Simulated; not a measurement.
# As2, PBE: a self-consistent calculation at fixed positions

Program: an electronic-structure code (development build), plane waves with its own PAW datasets. The cell is a known structure type with other elements put in, at an estimated volume. It was generated, and needn't be a real material.

## Input

Lengths are in Å, energies in eV and positions fractional. Keys for the starting density, mixing and convergence are left out.

```yaml
crystal:
  lattice:
    - [6.396623, 0.0, 0.0]
    - [0.0, 6.396623, 0.0]
    - [0.0, 0.0, 4.634344]
  atoms:
    - { symbol: As, position: [0.75, 0.25, 0.0] }
    - { symbol: As, position: [0.25, 0.75, 0.0] }
kpoints:
  mp_grid: { grid: [3, 3, 4], shift: [0.5, 0.5, 0.0] }
magnetization:
  spin_polarized: false
scf:
  occupations: { method: fermi_dirac }
  lower_state_search: "off"
hamiltonian:
  pseudopotentials: { kind: paw }
  xc: pbe
basis:
  ecutwfc: 420
```

## Result

- Free energy: -9705.1365 eV per cell, -4852.5683 eV per atom (its zero depends on the PAW datasets)
- Energy extrapolated to zero smearing: -9705.0026 eV per cell
- Valence electrons: 30
- k-points at the start of the run: 9
- Spin: not polarised

Electrons near each atom are the smooth valence density's integral over a sphere (radii in Å: As 1.40). The spheres may overlap, only waves up to 11 Å⁻¹ are summed, and the values aren't ionic charges.

| Atom | Electrons |
|---|---|
| As 1 | 13.35 |
| As 2 | 13.35 |

Long-wave Fourier components of the smooth valence density, as its integral over the cell times exp(-iG·r), in electrons:

| h k l | d, Å | Re | Im |
|---|---|---|---|
| 0 0 1 | 4.634 | 24.5 | 0.00 |
| 1 1 0 | 4.523 | 24.3 | 0.00 |
| 1 -1 0 | 4.523 | -24.3 | 0.00 |
| 1 1 1 | 3.237 | 20.7 | 0.00 |
| 1 1 -1 | 3.237 | 20.7 | 0.00 |
| 1 -1 1 | 3.237 | -20.7 | 0.00 |
| 1 -1 -1 | 3.237 | -20.7 | 0.00 |
| 0 2 0 | 3.198 | -20.6 | 0.00 |
| 2 0 0 | 3.198 | -20.6 | 0.00 |
| 0 2 1 | 2.632 | -18.1 | 0.00 |
| 0 2 -1 | 2.632 | -18.1 | 0.00 |
| 2 0 1 | 2.632 | -18.1 | 0.00 |
| 2 0 -1 | 2.632 | -18.1 | 0.00 |
| 0 0 2 | 2.317 | 16.5 | 0.00 |

This state isn't known to be the ground state.
